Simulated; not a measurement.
# Sr3As3Na3, r2SCAN: a self-consistent calculation at fixed positions

Program: an electronic-structure code (development build), plane waves with its own PAW datasets. The cell is strained, with displaced atoms. It was generated, and needn't be a real material.

## Input

Lengths are in Å, energies in eV and positions fractional. Keys for the starting density, mixing and convergence are left out.

```yaml
crystal:
  lattice:
    - [3.886662, 6.931085, -0.140372]
    - [-3.730765, 6.841077, 0.137746]
    - [-0.162878, -0.000888, 4.62151]
  atoms:
    - { symbol: Sr, position: [0.579489, 0.419238, 0.504432] }
    - { symbol: Sr, position: [0.445822, 0.992847, 0.515171] }
    - { symbol: Sr, position: [0.01632, 0.598964, 0.462601] }
    - { symbol: As, position: [0.00156, 0.996044, 0.518272] }
    - { symbol: As, position: [0.337906, 0.328467, 0.985086] }
    - { symbol: As, position: [0.657993, 0.637297, 0.00673] }
    - { symbol: Na, position: [0.268271, 0.748288, 0.009119] }
    - { symbol: Na, position: [0.766836, 0.028652, 0.027569] }
    - { symbol: Na, position: [0.988554, 0.275232, 0.996894] }
kpoints:
  mp_grid: { grid: [3, 3, 4], shift: [0.0, 0.0, 0.5] }
magnetization:
  spin_polarized: false
scf:
  occupations: { method: fermi_dirac }
  lower_state_search: "off"
hamiltonian:
  pseudopotentials: { kind: paw }
  xc: r2scan
basis:
  ecutwfc: 500
```

## Result

- Free energy: -29733.8477 eV per cell, -3303.7609 eV per atom (its zero depends on the PAW datasets)
- Energy extrapolated to zero smearing: -29733.8477 eV per cell
- Valence electrons: 102
- k-points at the start of the run: 18
- Spin: not polarised

Electrons near each atom are the smooth valence density's integral over a sphere (radii in Å: Sr 1.40, As 1.40, Na 1.40). The spheres may overlap, only waves up to 11 Å⁻¹ are summed, and the values aren't ionic charges.

| Atom | Electrons |
|---|---|
| Sr 1 | 8.05 |
| Sr 2 | 8.00 |
| Sr 3 | 8.02 |
| As 4 | 14.08 |
| As 5 | 14.12 |
| As 6 | 14.15 |
| Na 7 | 8.39 |
| Na 8 | 8.37 |
| Na 9 | 8.38 |

Long-wave Fourier components of the smooth valence density, as the integral over the cell of the density times exp(-iG·r), in electrons:

| h k l | d, Å | Re | Im |
|---|---|---|---|
| 1 1 0 | 6.885 | 7.37 | 0.12 |
| 1 0 0 | 6.721 | 0.41 | 0.63 |
| 0 1 0 | 6.590 | -0.62 | -1.56 |
| 0 0 1 | 4.612 | 15.6 | -0.23 |
| 2 1 0 | 3.970 | 22.1 | 2.91 |
| 1 0 -1 | 3.920 | -14.4 | 1.09 |
| 0 1 1 | 3.895 | -12.7 | -2.18 |
| 1 2 0 | 3.889 | 22.1 | 10.0 |
| 1 1 1 | 3.833 | -7.49 | -3.29 |
| 1 1 -1 | 3.830 | -9.38 | -4.95 |
| 1 -1 0 | 3.801 | 18.1 | 2.97 |
| 1 0 1 | 3.696 | -9.68 | -0.78 |
| 0 1 -1 | 3.673 | -17.1 | -4.89 |
| 2 2 0 | 3.442 | 0.13 | -1.21 |

This state isn't known to be the ground state.
